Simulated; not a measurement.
# Pt2Sn2, PBEsol: a self-consistent calculation at fixed positions

Program: an electronic-structure code (development build), plane waves with its own PAW datasets. The cell is a known structure type with other elements put in, at an estimated volume, with no exact symmetry. It was generated, and needn't be a real material.

## Input

Lengths are in Å, energies in eV and positions fractional. Keys for the starting density, mixing and convergence are left out.

```yaml
crystal:
  lattice:
    - [4.2938151, -0.03153605, 0.10860646]
    - [-2.17421784, 3.64620806, 0.06199122]
    - [0.14406597, 0.17812876, 5.42904577]
  atoms:
    - { symbol: Pt, position: [0.135095, 0.08691, 0.014423] }
    - { symbol: Pt, position: [0.959428, 0.006524, 0.536965] }
    - { symbol: Sn, position: [0.469829, 0.684676, 0.270609] }
    - { symbol: Sn, position: [0.665062, 0.295562, 0.789915] }
kpoints:
  mp_grid: { grid: [5, 5, 4], shift: [0.0, 0.0, 0.5] }
magnetization:
  spin_polarized: false
scf:
  occupations: { method: fermi_dirac, width: 0.0736 }
  lower_state_search: "off"
hamiltonian:
  pseudopotentials: { kind: paw }
  xc: pbesol
basis:
  ecutwfc: 420
```

## Result

- Free energy: -36667.4879 eV per cell, -9166.8720 eV per atom (its zero depends on the PAW datasets)
- Energy extrapolated to zero smearing: -36667.4741 eV per cell
- Valence electrons: 64
- k-points at the start of the run: 50
- Spin: not polarised

Electrons near each atom are the smooth valence density's integral over a sphere (radii in Å: Pt 1.40, Sn 1.40). The spheres may overlap, only waves up to 11 Å⁻¹ are summed, and the values aren't ionic charges.

| Atom | Electrons |
|---|---|
| Pt 1 | 17.31 |
| Pt 2 | 17.16 |
| Sn 3 | 12.40 |
| Sn 4 | 12.61 |

Long-wave Fourier components of the smooth valence density, as its integral over the cell times exp(-iG·r), in electrons:

| h k l | d, Å | Re | Im |
|---|---|---|---|
| 0 0 1 | 5.415 | 1.71 | 1.89 |
| 1 -1 0 | 3.720 | 20.1 | 2.28 |
| 1 0 0 | 3.663 | 6.58 | 0.01 |
| 0 1 0 | 3.624 | 17.0 | -7.48 |
| 1 0 1 | 3.150 | -13.3 | -3.50 |
| 0 1 1 | 3.107 | 13.4 | -5.65 |
| 1 -1 1 | 3.083 | 11.4 | -14.9 |
| 1 -1 -1 | 3.049 | -14.1 | -3.29 |
| 1 0 -1 | 2.930 | 6.37 | -14.3 |
| 0 1 -1 | 2.925 | -15.6 | -10.5 |
| 0 0 2 | 2.708 | 4.75 | -0.66 |
| 1 0 2 | 2.263 | 17.8 | -14.8 |
| 0 1 2 | 2.240 | 17.6 | -10.4 |
| 1 -1 2 | 2.202 | 16.9 | -8.05 |

This state isn't known to be the ground state.
